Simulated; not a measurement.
# Pd2Se2, PBE with spin-orbit coupling: a self-consistent calculation at fixed positions

Program: an electronic-structure code (development build), plane waves with its own PAW datasets. The cell is a known structure type with other elements put in, at an estimated volume. It was generated, and needn't be a real material.

## Input

Lengths are in Å, energies in eV and positions fractional. Keys for the starting density, mixing and convergence are left out.

```yaml
crystal:
  lattice:
    - [3.692408, 0.0, 0.0]
    - [-1.8462035, 3.19772235, 0.0]
    - [0.0, 0.0, 5.75692187]
  atoms:
    - { symbol: Pd, position: [0.0, 0.0, 0.0], spin: 1, spin_axis: [0.0, 0.0, 1.0] }
    - { symbol: Pd, position: [0.0, 0.0, 0.5], spin: 1, spin_axis: [0.0, 0.0, 1.0] }
    - { symbol: Se, position: [0.3333, 0.6667, 0.25] }
    - { symbol: Se, position: [0.6666, 0.3333, 0.75] }
kpoints:
  mp_grid: { grid: [6, 6, 3], shift: [0.0, 0.0, 0.5] }
magnetization:
  noncollinear: true
  spin_orbit: true
scf:
  occupations: { method: fermi_dirac }
hamiltonian:
  pseudopotentials: { kind: paw_fr }
  xc: pbe
basis:
  ecutwfc: 420
```

## Result

- Free energy: -24889.0704 eV per cell, -6222.2676 eV per atom (its zero depends on the PAW datasets)
- Energy extrapolated to zero smearing: -24889.0316 eV per cell
- Valence electrons: 68
- k-points at the start of the run: 42
- Spin: spinor wavefunctions, with every site's spin moment under 0.01 μB

Electrons near each atom are the smooth valence density's integral over a sphere (radii in Å: Pd 1.40, Se 1.40). The spheres may overlap, only waves up to 11 Å⁻¹ are summed, and the values aren't ionic charges.

| Atom | Electrons |
|---|---|
| Pd 1 | 17.48 |
| Pd 2 | 17.48 |
| Se 3 | 15.17 |
| Se 4 | 15.17 |

Long-wave Fourier components of the smooth valence density, as the integral over the cell of the density times exp(-iG·r), in electrons:

| h k l | d, Å | Re | Im |
|---|---|---|---|
| 0 1 0 | 3.198 | 13.1 | 0.00 |
| 1 0 0 | 3.198 | 13.1 | 0.00 |
| 1 -1 0 | 3.198 | 13.1 | 0.00 |
| 0 0 2 | 2.878 | 1.47 | 0.00 |
| 0 1 1 | 2.795 | 17.9 | 0.00 |
| 0 1 -1 | 2.795 | -17.9 | 0.00 |
| 1 0 1 | 2.795 | -17.9 | -0.01 |
| 1 0 -1 | 2.795 | 17.9 | 0.01 |
| 1 -1 1 | 2.795 | 17.9 | 0.01 |
| 1 -1 -1 | 2.795 | -17.9 | -0.01 |
| 0 1 2 | 2.139 | 24.6 | 0.00 |
| 0 1 -2 | 2.139 | 24.6 | 0.00 |
| 1 0 2 | 2.139 | 24.6 | 0.00 |
| 1 0 -2 | 2.139 | 24.6 | 0.00 |

This state isn't known to be the ground state.
